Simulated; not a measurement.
# S2KRh2, PBE0: a self-consistent calculation at fixed positions

Program: an electronic-structure code (development build), plane waves with its own PAW datasets. The cell is a known structure type with other elements put in, at an estimated volume. It was generated, and needn't be a real material.

## Input

Lengths are in Å, energies in eV and positions fractional. Keys for the starting density, mixing and convergence are left out.

```yaml
crystal:
  lattice:
    - [0.0, 3.91333997, 0.0]
    - [3.91333997, 0.0, 0.0]
    - [1.95666998, 1.95666998, -6.62150398]
  atoms:
    - { symbol: S, position: [0.36, 0.36, 0.28] }
    - { symbol: S, position: [0.64, 0.64, 0.72] }
    - { symbol: K, position: [0.0, 0.0, 0.0] }
    - { symbol: Rh, position: [0.75, 0.25, 0.5], spin: 1.0 }
    - { symbol: Rh, position: [0.25, 0.75, 0.5], spin: 1.0 }
kpoints:
  mp_grid: { grid: [5, 5, 3], shift: [0, 0, 0] }
magnetization:
  spin_polarized: true
scf:
  occupations: { method: fermi_dirac }
hamiltonian:
  pseudopotentials: { kind: paw }
  xc: pbe0
basis:
  ecutwfc: 420
```

## Result

- Free energy: -16155.1553 eV per cell, -3231.0311 eV per atom (its zero depends on the PAW datasets)
- Energy extrapolated to zero smearing: -16155.1496 eV per cell
- Valence electrons: 55
- k-points at the start of the run: 24
- Spin: collinear
- Total spin moment of the cell: about -0.1 μB

Electrons near each atom are the smooth valence density's integral over a sphere (radii in Å: S 1.32, K 1.40, Rh 1.40). The spheres may overlap, only waves up to 11 Å⁻¹ are summed, and the values aren't ionic charges. The spin moments are the program's own, from other spheres that don't overlap.

| Atom | Electrons | Spin moment, μB |
|---|---|---|
| S 1 | 5.42 | 0.00 |
| S 2 | 5.42 | 0.00 |
| K 3 | 7.83 | 0.00 |
| Rh 4 | 16.34 | -0.01 |
| Rh 5 | 16.34 | -0.01 |

Long-wave Fourier components of the smooth valence density, as its integral over the cell times exp(-iG·r), in electrons:

| h k l | d, Å | Re | Im |
|---|---|---|---|
| 0 0 1 | 6.622 | -24.9 | 0.00 |
| 0 1 0 | 3.753 | 1.47 | 0.00 |
| 0 1 1 | 3.753 | 1.46 | 0.00 |
| 1 0 0 | 3.753 | 1.47 | 0.00 |
| 1 0 1 | 3.753 | 1.46 | 0.00 |
| 0 0 2 | 3.311 | 22.9 | 0.00 |
| 0 1 2 | 2.928 | 9.12 | 0.00 |
| 0 1 -1 | 2.928 | 9.12 | 0.00 |
| 1 0 2 | 2.928 | 9.12 | 0.00 |
| 1 0 -1 | 2.928 | 9.12 | 0.00 |
| 1 1 1 | 2.767 | -10.8 | 0.00 |
| 1 -1 0 | 2.767 | -10.7 | 0.00 |
| 1 1 0 | 2.553 | 22.0 | 0.00 |
| 1 1 2 | 2.553 | 22.0 | 0.00 |

This state isn't known to be the ground state.
